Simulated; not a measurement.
# HfO2, PBE: a self-consistent calculation at fixed positions

Program: an electronic-structure code (development build), plane waves with its own PAW datasets. The cell matches entry 9009016 of the Crystallography Open Database, at 1.022 times its volume per atom.

## Input

Lengths are in Å, energies in eV and positions fractional. Keys for the starting density, mixing and convergence are left out.

```yaml
crystal:
  lattice:
    - [0.0, 2.576275, 2.576275]
    - [2.576275, 0.0, 2.576275]
    - [2.576275, 2.576275, 0.0]
  atoms:
    - { symbol: Hf, position: [0.0, 0.0, 0.0] }
    - { symbol: O, position: [0.25, 0.25, 0.25] }
    - { symbol: O, position: [0.75, 0.75, 0.75] }
kpoints:
  mp_grid: { grid: [6, 6, 6], shift: [0.0, 0.0, 0.0] }
magnetization:
  spin_polarized: false
scf:
  occupations: { method: fermi_dirac }
  lower_state_search: "off"
hamiltonian:
  pseudopotentials: { kind: paw }
  xc: pbe
basis:
  ecutwfc: 420
```

## Result

- Free energy: -16861.3848 eV per cell, -5620.4616 eV per atom (its zero depends on the PAW datasets)
- Energy extrapolated to zero smearing: -16861.3848 eV per cell
- Valence electrons: 38
- k-points at the start of the run: 16
- Spin: not polarised

Electrons near each atom are the smooth valence density's integral over a sphere (radii in Å: Hf 1.40, O 0.95). The spheres may overlap, only waves up to 11 Å⁻¹ are summed, and the values aren't ionic charges.

| Atom | Electrons |
|---|---|
| Hf 1 | 23.98 |
| O 2 | 5.78 |
| O 3 | 5.78 |

Long-wave Fourier components of the smooth valence density, as its integral over the cell times exp(-iG·r), in electrons:

| h k l | d, Å | Re | Im |
|---|---|---|---|
| 0 0 1 | 2.975 | 17.2 | 0.00 |
| 0 1 0 | 2.975 | 17.2 | 0.00 |
| 1 0 0 | 2.975 | 17.2 | 0.00 |
| 1 1 1 | 2.975 | 17.2 | 0.00 |
| 0 1 1 | 2.576 | 7.37 | 0.00 |
| 1 0 1 | 2.576 | 7.37 | 0.00 |
| 1 1 0 | 2.576 | 7.37 | 0.00 |
| 0 1 -1 | 1.822 | 16.1 | 0.00 |
| 1 0 -1 | 1.822 | 16.1 | 0.00 |
| 1 1 2 | 1.822 | 16.1 | 0.00 |
| 1 2 1 | 1.822 | 16.1 | 0.00 |
| 1 -1 0 | 1.822 | 16.1 | 0.00 |
| 2 1 1 | 1.822 | 16.1 | 0.00 |
| 1 2 2 | 1.554 | 8.36 | 0.00 |

This state isn't known to be the ground state.
